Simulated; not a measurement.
# As2Se2Rh2, HSE06: a self-consistent calculation at fixed positions

Program: an electronic-structure code (development build), plane waves with its own PAW datasets. The cell is a known structure type with other elements put in, at an estimated volume. It was generated, and needn't be a real material.

## Input

Lengths are in Å, energies in eV and positions fractional. Keys for the starting density, mixing and convergence are left out.

```yaml
crystal:
  lattice:
    - [3.734486, 0.0, 0.0]
    - [0.0, 3.734486, 0.0]
    - [0.0, 0.0, 7.852645]
  atoms:
    - { symbol: As, position: [0.0, 0.0, 0.0] }
    - { symbol: As, position: [0.5, 0.5, 0.0] }
    - { symbol: Se, position: [0.5, 0.0, 0.6315] }
    - { symbol: Se, position: [0.0, 0.5, 0.3685] }
    - { symbol: Rh, position: [0.5, 0.0, 0.2696] }
    - { symbol: Rh, position: [0.0, 0.5, 0.7304] }
kpoints:
  mp_grid: { grid: [3, 3, 1], shift: [0, 0, 0] }
magnetization:
  spin_polarized: false
scf:
  occupations: { method: cold, width: 0.2345 }
hamiltonian:
  pseudopotentials: { kind: paw }
  xc: hse06
basis:
  ecutwfc: 420
```

## Result

The hybrid ran on the mesh above. Its free energy and density were then corrected to a 5×5×3 mesh, by adding the change that a PBE run showed between the two meshes.

- Free energy: -33464.1717 eV per cell, -5577.3619 eV per atom (its zero depends on the PAW datasets)
- Valence electrons: 96
- k-points at the start of the run: 3
- Spin: not polarised

Electrons near each atom are the smooth valence density's integral over a sphere (radii in Å: As 1.40, Se 1.40, Rh 1.40). The spheres may overlap, only waves up to 11 Å⁻¹ are summed, and the values aren't ionic charges.

| Atom | Electrons |
|---|---|
| As 1 | 14.01 |
| As 2 | 14.01 |
| Se 3 | 14.80 |
| Se 4 | 14.80 |
| Rh 5 | 16.10 |
| Rh 6 | 16.10 |

Long-wave Fourier components of the smooth valence density, as the integral over the cell of the density times exp(-iG·r), in electrons:

| h k l | d, Å | Re | Im |
|---|---|---|---|
| 0 0 1 | 7.853 | 3.70 | 0.00 |
| 0 0 2 | 3.926 | -3.89 | 0.00 |
| 0 1 1 | 3.373 | 0.00 | -6.25 |
| 0 1 -1 | 3.373 | 0.00 | 6.25 |
| 1 0 1 | 3.373 | 0.00 | 6.25 |
| 1 0 -1 | 3.373 | 0.00 | -6.25 |
| 0 1 2 | 2.706 | 0.00 | -15.3 |
| 0 1 -2 | 2.706 | 0.00 | 15.3 |
| 1 0 2 | 2.706 | 0.00 | 15.3 |
| 1 0 -2 | 2.706 | 0.00 | -15.3 |
| 1 1 0 | 2.641 | -20.5 | 0.00 |
| 1 -1 0 | 2.641 | -20.5 | 0.00 |
| 0 0 3 | 2.618 | 40.3 | 0.00 |
| 1 1 1 | 2.503 | 32.5 | 0.00 |

This state isn't known to be the ground state.
